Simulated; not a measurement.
# Li2SnAg, LDA: a self-consistent calculation at fixed positions

Program: an electronic-structure code (development build), plane waves with its own PAW datasets. The cell is a slab in vacuum. It was generated, and needn't be a real material.

## Input

Lengths are in Å, energies in eV and positions fractional. Keys for the starting density, mixing and convergence are left out.

```yaml
crystal:
  lattice:
    - [4.622751, 0.0, 0.0]
    - [2.230915, 3.958411, 0.0]
    - [0.0, 0.0, 11.422004]
  atoms:
    - { symbol: Li, position: [0.242838, 0.225094, 0.032881] }
    - { symbol: Li, position: [0.03188, 0.916912, 0.211192] }
    - { symbol: Sn, position: [0.568548, 0.599338, 0.136596] }
    - { symbol: Ag, position: [0.262726, 0.329363, 0.257855] }
kpoints:
  mp_grid: { grid: [5, 5, 1], shift: [0.0, 0.0, 0.0] }
magnetization:
  spin_polarized: false
scf:
  occupations: { method: fermi_dirac, width: 0.0479 }
  lower_state_search: "off"
hamiltonian:
  pseudopotentials: { kind: paw }
  xc: lda
basis:
  ecutwfc: 420
```

## Result

- Free energy: -13739.9024 eV per cell, -3434.9756 eV per atom (its zero depends on the PAW datasets)
- Energy extrapolated to zero smearing: -13739.8979 eV per cell
- Valence electrons: 39
- k-points at the start of the run: 13
- Spin: not polarised

Electrons near each atom are the smooth valence density's integral over a sphere (radii in Å: Li 1.40, Sn 1.40, Ag 1.40). The spheres may overlap, only waves up to 11 Å⁻¹ are summed, and the values aren't ionic charges.

| Atom | Electrons |
|---|---|
| Li 1 | 2.54 |
| Li 2 | 3.01 |
| Sn 3 | 12.32 |
| Ag 4 | 18.05 |

Long-wave Fourier components of the smooth valence density, as its integral over the cell times exp(-iG·r), in electrons:

| h k l | d, Å | Re | Im |
|---|---|---|---|
| 0 0 1 | 11.422 | 11.3 | -32.0 |
| 0 0 2 | 5.711 | -18.4 | -12.3 |
| 1 0 0 | 4.027 | -8.23 | -13.2 |
| 0 1 0 | 3.958 | -13.1 | -8.04 |
| 1 1 0 | 3.957 | -7.38 | -0.41 |
| 0 0 3 | 3.807 | -5.88 | 9.44 |
| 1 0 1 | 3.798 | -17.4 | 7.16 |
| 1 0 -1 | 3.798 | 7.18 | -4.61 |
| 0 1 1 | 3.740 | -11.8 | 13.7 |
| 0 1 -1 | 3.740 | 3.79 | -8.42 |
| 1 1 1 | 3.739 | 4.31 | 0.85 |
| 1 1 -1 | 3.739 | 0.23 | -13.1 |
| 1 0 2 | 3.291 | 4.43 | 18.3 |
| 1 0 -2 | 3.291 | -3.16 | 4.70 |

This state isn't known to be the ground state.
